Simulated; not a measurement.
# Tl2HgCS4, PBE: a self-consistent calculation at fixed positions

Program: an electronic-structure code (development build), plane waves with its own PAW datasets. The cell is a known structure type with other elements put in, then strained and with its atoms displaced. It was generated, and needn't be a real material.

## Input

Lengths are in Å, energies in eV and positions fractional. Keys for the starting density, mixing and convergence are left out.

```yaml
crystal:
  lattice:
    - [-3.622664, 3.842686, 3.467342]
    - [3.500804, -3.55088, 2.982004]
    - [3.909884, 3.838099, -3.124978]
  atoms:
    - { symbol: Tl, position: [0.488094, 0.03707, 0.500208] }
    - { symbol: Tl, position: [0.006798, 0.500943, 0.487744] }
    - { symbol: Hg, position: [0.533042, 0.55289, 0.016858] }
    - { symbol: C, position: [0.966079, 0.993409, 0.984806] }
    - { symbol: S, position: [0.442197, 0.440958, 0.366836] }
    - { symbol: S, position: [0.626212, 0.94086, 0.979841] }
    - { symbol: S, position: [0.099456, 0.079216, 0.646457] }
    - { symbol: S, position: [0.907508, 0.531168, 0.027652] }
kpoints:
  mp_grid: { grid: [4, 4, 3], shift: [0.5, 0.0, 0.0] }
magnetization:
  spin_polarized: false
scf:
  occupations: { method: gaussian, width: 0.0169 }
  lower_state_search: "off"
hamiltonian:
  pseudopotentials: { kind: paw }
  xc: pbe
basis:
  ecutwfc: 420
```

## Result

- Free energy: -40554.6726 eV per cell, -5069.3341 eV per atom (its zero depends on the PAW datasets)
- Energy extrapolated to zero smearing: -40554.6720 eV per cell
- Valence electrons: 74
- k-points at the start of the run: 24
- Spin: not polarised

Electrons near each atom are the smooth valence density's integral over a sphere (radii in Å: Tl 1.40, Hg 1.40, C 1.06, S 1.32). The spheres may overlap, only waves up to 11 Å⁻¹ are summed, and the values aren't ionic charges.

| Atom | Electrons |
|---|---|
| Tl 1 | 11.18 |
| Tl 2 | 11.17 |
| Hg 3 | 18.86 |
| C 4 | 3.07 |
| S 5 | 5.09 |
| S 6 | 5.49 |
| S 7 | 5.04 |
| S 8 | 5.14 |

Long-wave Fourier components of the smooth valence density, as its integral over the cell times exp(-iG·r), in electrons:

| h k l | d, Å | Re | Im |
|---|---|---|---|
| 0 0 1 | 5.534 | 2.65 | -2.27 |
| 1 0 0 | 5.156 | -13.1 | 4.33 |
| 1 -1 0 | 5.114 | 4.03 | 0.25 |
| 1 0 -1 | 4.956 | -12.9 | 7.16 |
| 0 1 0 | 4.748 | -13.0 | 2.00 |
| 0 1 -1 | 4.709 | -12.7 | 2.31 |
| 1 -1 1 | 3.820 | 24.9 | 5.29 |
| 1 -1 -1 | 3.695 | 25.1 | 5.64 |
| 1 1 -1 | 3.213 | 18.1 | -6.39 |
| 1 0 1 | 3.165 | -8.87 | 13.2 |
| 2 -1 0 | 3.052 | -13.2 | -2.88 |
| 0 1 1 | 3.030 | -8.67 | 14.9 |
| 1 0 -2 | 3.027 | -10.0 | 7.41 |
| 0 1 -2 | 2.999 | -10.5 | 5.66 |

This state isn't known to be the ground state.
